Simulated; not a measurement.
# B4Au2Rb2K4, a composed functional: a self-consistent calculation at fixed positions

Program: an electronic-structure code (development build), plane waves with its own PAW datasets. The cell is a known structure type with other elements put in, at an estimated volume. It was generated, and needn't be a real material.

## Input

Lengths are in Å, energies in eV and positions fractional. Keys for the starting density, mixing and convergence are left out.

```yaml
crystal:
  lattice:
    - [10.713905, 0.0, 0.0]
    - [0.0, 6.033074, 0.0]
    - [0.0, 0.0, 4.410059]
  atoms:
    - { symbol: B, position: [0.6563, 0.2745, 0.5] }
    - { symbol: B, position: [0.3437, 0.7255, 0.5] }
    - { symbol: B, position: [0.1563, 0.2255, 0.0] }
    - { symbol: B, position: [0.8437, 0.7745, 0.0] }
    - { symbol: Au, position: [0.5, 0.5, 0.5] }
    - { symbol: Au, position: [0.0, 0.0, 0.0] }
    - { symbol: Rb, position: [0.5, 0.0, 0.0] }
    - { symbol: Rb, position: [0.0, 0.5, 0.5] }
    - { symbol: K, position: [0.73, 0.4211, 0.0] }
    - { symbol: K, position: [0.27, 0.5789, 0.0] }
    - { symbol: K, position: [0.23, 0.0789, 0.5] }
    - { symbol: K, position: [0.77, 0.9211, 0.5] }
kpoints:
  mp_grid: { grid: [2, 3, 4], shift: [0.5, 0.5, 0.5] }
magnetization:
  spin_polarized: false
scf:
  occupations: { method: gaussian, width: 0.0153 }
  lower_state_search: "off"
hamiltonian:
  pseudopotentials: { kind: paw }
  xc: { exchange: r2scan, correlation: pbesol }
basis:
  ecutwfc: 500
```

## Result

- Free energy: -39720.8680 eV per cell, -3310.0723 eV per atom (its zero depends on the PAW datasets)
- Energy extrapolated to zero smearing: -39720.8680 eV per cell
- Valence electrons: 104
- k-points at the start of the run: 4
- Spin: not polarised

Electrons near each atom are the smooth valence density's integral over a sphere (radii in Å: B 1.15, Au 1.40, Rb 1.40, K 1.40). The spheres may overlap, only waves up to 11 Å⁻¹ are summed, and the values aren't ionic charges.

| Atom | Electrons |
|---|---|
| B 1 | 2.51 |
| B 2 | 2.51 |
| B 3 | 2.51 |
| B 4 | 2.51 |
| Au 5 | 17.98 |
| Au 6 | 17.98 |
| Rb 7 | 7.50 |
| Rb 8 | 7.50 |
| K 9 | 8.05 |
| K 10 | 8.05 |
| K 11 | 8.05 |
| K 12 | 8.05 |

Long-wave Fourier components of the smooth valence density, as its integral over the cell times exp(-iG·r), in electrons:

| h k l | d, Å | Re | Im |
|---|---|---|---|
| 2 0 0 | 5.357 | 14.2 | 0.00 |
| 1 1 0 | 5.257 | 22.9 | 0.00 |
| 1 -1 0 | 5.257 | 22.9 | 0.00 |
| 1 0 1 | 4.078 | 19.1 | 0.00 |
| 1 0 -1 | 4.078 | 19.1 | 0.00 |
| 2 1 0 | 4.006 | -10.0 | 0.00 |
| 2 -1 0 | 4.006 | 10.0 | 0.00 |
| 0 1 1 | 3.560 | 17.4 | 0.00 |
| 0 1 -1 | 3.560 | 17.4 | 0.00 |
| 1 1 1 | 3.379 | 4.95 | 0.00 |
| 1 1 -1 | 3.379 | 4.95 | 0.00 |
| 1 -1 1 | 3.379 | -4.95 | 0.00 |
| 1 -1 -1 | 3.379 | -4.95 | 0.00 |
| 3 1 0 | 3.073 | 7.67 | 0.00 |

This state isn't known to be the ground state.
